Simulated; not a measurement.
# Te2OsSc6, PBE: a self-consistent calculation at fixed positions

Program: an electronic-structure code (development build), plane waves with its own PAW datasets. The cell matches entry 4344168 of the Crystallography Open Database, at 0.993 times its volume per atom.

## Input

Lengths are in Å, energies in eV and positions fractional. Keys for the starting density, mixing and convergence are left out.

```yaml
crystal:
  lattice:
    - [7.60895, 0.0, 0.0]
    - [-3.804475, 6.589548, 0.0]
    - [0.0, 0.0, 3.854855]
  atoms:
    - { symbol: Te, position: [0.3333, 0.6667, 0.0] }
    - { symbol: Te, position: [0.6667, 0.3333, 0.0] }
    - { symbol: Os, position: [0.0, 0.0, 0.5] }
    - { symbol: Sc, position: [0.6126, 0.0, 0.5] }
    - { symbol: Sc, position: [0.3874, 0.3874, 0.5] }
    - { symbol: Sc, position: [0.0, 0.6126, 0.5] }
    - { symbol: Sc, position: [0.2386, 0.0, 0.0] }
    - { symbol: Sc, position: [0.7614, 0.7614, 0.0] }
    - { symbol: Sc, position: [0.0, 0.2386, 0.0] }
kpoints:
  mp_grid: { grid: [3, 3, 5], shift: [0.0, 0.0, 0.0] }
magnetization:
  spin_polarized: false
scf:
  occupations: { method: fermi_dirac, width: 0.0346 }
  lower_state_search: "off"
hamiltonian:
  pseudopotentials: { kind: paw }
  xc: pbe
basis:
  ecutwfc: 420
```

## Result

- Free energy: -38165.5855 eV per cell, -4240.6206 eV per atom (its zero depends on the PAW datasets)
- Energy extrapolated to zero smearing: -38165.5653 eV per cell
- Valence electrons: 114
- k-points at the start of the run: 12
- Spin: not polarised

Electrons near each atom are the smooth valence density's integral over a sphere (radii in Å: Te 1.40, Os 1.40, Sc 1.40). The spheres may overlap, only waves up to 11 Å⁻¹ are summed, and the values aren't ionic charges.

| Atom | Electrons |
|---|---|
| Te 1 | 14.29 |
| Te 2 | 14.29 |
| Os 3 | 14.99 |
| Sc 4 | 9.53 |
| Sc 5 | 9.53 |
| Sc 6 | 9.53 |
| Sc 7 | 9.75 |
| Sc 8 | 9.75 |
| Sc 9 | 9.75 |

Long-wave Fourier components of the smooth valence density, as its integral over the cell times exp(-iG·r), in electrons:

| h k l | d, Å | Re | Im |
|---|---|---|---|
| 0 1 0 | 6.590 | 6.21 | 0.00 |
| 1 0 0 | 6.590 | 6.21 | 0.00 |
| 1 -1 0 | 6.590 | 6.20 | 0.00 |
| 0 0 1 | 3.855 | 11.2 | 0.00 |
| 1 1 0 | 3.804 | 16.9 | 3.25 |
| 1 -2 0 | 3.804 | 16.9 | 3.25 |
| 2 -1 0 | 3.804 | 16.9 | -3.25 |
| 0 1 1 | 3.327 | -8.84 | 0.00 |
| 0 1 -1 | 3.327 | -8.84 | 0.00 |
| 1 0 1 | 3.327 | -8.84 | 0.00 |
| 1 0 -1 | 3.327 | -8.84 | 0.00 |
| 1 -1 1 | 3.327 | -8.85 | 0.00 |
| 1 -1 -1 | 3.327 | -8.85 | 0.00 |
| 0 2 0 | 3.295 | 1.91 | 0.00 |

This state isn't known to be the ground state.
